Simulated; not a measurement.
# Ga4Se4, BLYP: a self-consistent calculation at fixed positions

Program: an electronic-structure code (development build), plane waves with its own PAW datasets. The cell is strained, with displaced atoms. It was generated, and needn't be a real material.

## Input

Lengths are in Å, energies in eV and positions fractional. Keys for the starting density, mixing and convergence are left out.

```yaml
crystal:
  lattice:
    - [3.729764, 0.031241, -0.00284]
    - [-1.837826, 3.211597, 0.042671]
    - [-0.012056, 0.202218, 15.908887]
  atoms:
    - { symbol: Ga, position: [0.320082, 0.664814, 0.896241] }
    - { symbol: Ga, position: [0.700124, 0.374336, 0.403879] }
    - { symbol: Ga, position: [0.317433, 0.648608, 0.597496] }
    - { symbol: Ga, position: [0.629446, 0.297379, 0.096049] }
    - { symbol: Se, position: [0.307535, 0.672476, 0.177285] }
    - { symbol: Se, position: [0.671775, 0.306021, 0.667378] }
    - { symbol: Se, position: [0.361777, 0.70866, 0.324708] }
    - { symbol: Se, position: [0.576284, 0.299635, 0.82188] }
kpoints:
  mp_grid: { grid: [6, 6, 2], shift: [0.5, 0.5, 0.0] }
magnetization:
  spin_polarized: false
scf:
  occupations: { method: fermi_dirac }
  lower_state_search: "off"
hamiltonian:
  pseudopotentials: { kind: paw }
  xc: blyp
basis:
  ecutwfc: 420
```

## Result

- Free energy: -37091.8498 eV per cell, -4636.4812 eV per atom (its zero depends on the PAW datasets)
- Energy extrapolated to zero smearing: -37091.8206 eV per cell
- Valence electrons: 116
- k-points at the start of the run: 36
- Spin: not polarised

Electrons near each atom are the smooth valence density's integral over a sphere (radii in Å: Ga 1.40, Se 1.40). The spheres may overlap, only waves up to 11 Å⁻¹ are summed, and the values aren't ionic charges.

| Atom | Electrons |
|---|---|
| Ga 1 | 12.10 |
| Ga 2 | 12.02 |
| Ga 3 | 12.12 |
| Ga 4 | 12.02 |
| Se 5 | 15.25 |
| Se 6 | 15.24 |
| Se 7 | 15.25 |
| Se 8 | 15.24 |

Long-wave Fourier components of the smooth valence density, as its integral over the cell times exp(-iG·r), in electrons:

| h k l | d, Å | Re | Im |
|---|---|---|---|
| 0 0 1 | 15.905 | -1.41 | 0.25 |
| 0 0 2 | 7.952 | -18.8 | -0.61 |
| 0 0 3 | 5.302 | -0.87 | 1.27 |
| 0 0 4 | 3.976 | -48.2 | -2.40 |
| 1 0 0 | 3.253 | -44.4 | -5.37 |
| 0 1 0 | 3.226 | -35.6 | -0.52 |
| 1 -1 0 | 3.206 | -42.3 | -2.44 |
| 1 0 1 | 3.194 | -14.7 | -7.84 |
| 0 0 5 | 3.181 | 3.41 | -4.11 |
| 1 0 -1 | 3.180 | 8.43 | -2.02 |
| 0 1 1 | 3.178 | 22.8 | -1.60 |
| 1 -1 -1 | 3.151 | -12.5 | -4.98 |
| 0 1 -1 | 3.146 | -16.1 | -1.64 |
| 1 -1 1 | 3.134 | 16.2 | 1.91 |

This state isn't known to be the ground state.
